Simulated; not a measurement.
# SbO6EuBa2, a composed functional: a self-consistent calculation at fixed positions

Program: an electronic-structure code (development build), plane waves with its own PAW datasets. The cell is strained, with displaced atoms. It was generated, and needn't be a real material.

## Input

Lengths are in Å, energies in eV and positions fractional. Keys for the starting density, mixing and convergence are left out.

```yaml
crystal:
  lattice:
    - [0.005028, 4.358503, 4.415659]
    - [4.424392, -0.017447, 4.438134]
    - [4.391773, 4.348359, 0.015172]
  atoms:
    - { symbol: Sb, position: [0.980034, 0.007845, 0.003063] }
    - { symbol: O, position: [0.76043, 0.243913, 0.226424] }
    - { symbol: O, position: [0.211936, 0.766724, 0.239198] }
    - { symbol: O, position: [0.248028, 0.783649, 0.740559] }
    - { symbol: O, position: [0.764973, 0.22168, 0.752021] }
    - { symbol: O, position: [0.204385, 0.269108, 0.760812] }
    - { symbol: O, position: [0.774718, 0.722586, 0.272763] }
    - { symbol: Eu, position: [0.476835, 0.527103, 0.488634] }
    - { symbol: Ba, position: [0.229772, 0.257486, 0.280114] }
    - { symbol: Ba, position: [0.718911, 0.795848, 0.734946] }
kpoints:
  mp_grid: { grid: [4, 4, 4], shift: [0.0, 0.5, 0.0] }
magnetization:
  spin_polarized: false
scf:
  occupations: { method: fermi_dirac, width: 0.0495 }
  lower_state_search: standard
hamiltonian:
  pseudopotentials: { kind: paw }
  xc: { exchange: r2scan, correlation: pbesol }
basis:
  ecutwfc: 500
```

## Result

- Free energy: -30673.6469 eV per cell, -3067.3647 eV per atom (its zero depends on the PAW datasets)
- Energy extrapolated to zero smearing: -30673.6469 eV per cell
- Valence electrons: 88
- k-points at the start of the run: 32
- Spin: not polarised

Electrons near each atom are the smooth valence density's integral over a sphere (radii in Å: Sb 1.40, O 0.95, Eu 1.40, Ba 1.40). The spheres may overlap, only waves up to 11 Å⁻¹ are summed, and the values aren't ionic charges.

| Atom | Electrons |
|---|---|
| Sb 1 | 13.28 |
| O 2 | 5.70 |
| O 3 | 5.72 |
| O 4 | 5.69 |
| O 5 | 5.69 |
| O 6 | 5.67 |
| O 7 | 5.68 |
| Eu 8 | 14.80 |
| Ba 9 | 7.31 |
| Ba 10 | 7.30 |

Long-wave Fourier components of the smooth valence density, as its integral over the cell times exp(-iG·r), in electrons:

| h k l | d, Å | Re | Im |
|---|---|---|---|
| 0 1 0 | 5.103 | 1.50 | 1.27 |
| 1 1 1 | 5.076 | 2.63 | 0.06 |
| 1 0 0 | 5.069 | 2.85 | -0.27 |
| 0 0 1 | 5.053 | -2.82 | -0.93 |
| 1 1 0 | 4.419 | 22.8 | -0.44 |
| 0 1 1 | 4.405 | 23.0 | 0.11 |
| 1 0 1 | 4.362 | 22.6 | 1.92 |
| 1 2 1 | 3.133 | 16.7 | -0.39 |
| 1 -1 0 | 3.109 | 15.5 | 6.43 |
| 0 1 -1 | 3.107 | 16.2 | -6.57 |
| 1 0 -1 | 3.107 | 16.6 | 3.58 |
| 2 1 1 | 3.102 | 17.1 | 1.58 |
| 1 1 2 | 3.090 | 16.4 | -2.71 |
| 1 2 0 | 2.670 | 1.75 | 1.95 |

This state isn't known to be the ground state.
